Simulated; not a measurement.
# Na6Al2P4, LDA: a self-consistent calculation at fixed positions

Program: an electronic-structure code (development build), plane waves with its own PAW datasets. The cell is a slab in vacuum. It was generated, and needn't be a real material.

## Input

Lengths are in Å, energies in eV and positions fractional. Keys for the starting density, mixing and convergence are left out.

```yaml
crystal:
  lattice:
    - [5.95746, 0.0, 0.0]
    - [-0.182841, -6.57584, 0.0]
    - [0.0, 0.0, 22.30220894]
  atoms:
    - { symbol: Na, position: [0.168675, 0.562154, 0.38691906] }
    - { symbol: Na, position: [0.706714, 0.555725, 0.38740148] }
    - { symbol: Al, position: [0.177046, 0.041597, 0.38112817] }
    - { symbol: Al, position: [0.737015, 0.032837, 0.38373434] }
    - { symbol: P, position: [0.949528, 0.87174, 0.44199283] }
    - { symbol: P, position: [0.440544, 0.738573, 0.61887183] }
    - { symbol: P, position: [0.952074, 0.340439, 0.61773986] }
    - { symbol: P, position: [0.43917, 0.234595, 0.44059821] }
    - { symbol: Na, position: [0.943639, 0.743365, 0.56527839] }
    - { symbol: Na, position: [0.461532, 0.86437, 0.49921056] }
    - { symbol: Na, position: [0.948035, 0.261677, 0.4896607] }
    - { symbol: Na, position: [0.425848, 0.371448, 0.5630677] }
kpoints:
  mp_grid: { grid: [3, 3, 1], shift: [0.0, 0.0, 0.0] }
magnetization:
  spin_polarized: false
scf:
  occupations: { method: fermi_dirac }
  lower_state_search: "off"
hamiltonian:
  pseudopotentials: { kind: paw }
  xc: lda
efield:
  axis: 3
  dipole_correction: true
  amplitude: 0.14
basis:
  ecutwfc: 420
```

## Result

- Free energy: -12724.4027 eV per cell, -1060.3669 eV per atom (its zero depends on the PAW datasets)
- Energy extrapolated to zero smearing: -12724.2448 eV per cell
- Valence electrons: 80
- k-points at the start of the run: 5
- Spin: not polarised

Electrons near each atom are the smooth valence density's integral over a sphere (radii in Å: Na 1.40, Al 1.40, P 1.39). The spheres may overlap, only waves up to 11 Å⁻¹ are summed, and the values aren't ionic charges.

| Atom | Electrons |
|---|---|
| Na 1 | 8.30 |
| Na 2 | 8.31 |
| Al 3 | 2.21 |
| Al 4 | 2.22 |
| P 5 | 4.79 |
| P 6 | 3.91 |
| P 7 | 3.87 |
| P 8 | 4.44 |
| Na 9 | 8.25 |
| Na 10 | 8.33 |
| Na 11 | 8.33 |
| Na 12 | 8.29 |

Long-wave Fourier components of the smooth valence density, as the integral over the cell of the density times exp(-iG·r), in electrons:

| h k l | d, Å | Re | Im |
|---|---|---|---|
| 0 0 1 | 22.302 | -68.4 | -6.00 |
| 0 0 2 | 11.151 | 40.1 | 8.13 |
| 0 0 3 | 7.434 | -9.56 | -4.97 |
| 0 1 0 | 6.576 | -11.4 | 4.63 |
| 0 1 1 | 6.307 | 8.82 | -1.40 |
| 0 1 -1 | 6.307 | 7.30 | -5.00 |
| 1 0 0 | 5.955 | 2.80 | 0.21 |
| 1 0 1 | 5.754 | -0.97 | -1.98 |
| 1 0 -1 | 5.754 | -3.18 | 1.63 |
| 0 1 2 | 5.664 | -0.14 | -2.72 |
| 0 1 -2 | 5.664 | 1.26 | 1.90 |
| 0 0 4 | 5.576 | -10.3 | -1.88 |
| 1 0 2 | 5.253 | -1.51 | 2.83 |
| 1 0 -2 | 5.253 | 2.10 | -2.73 |

This state isn't known to be the ground state.
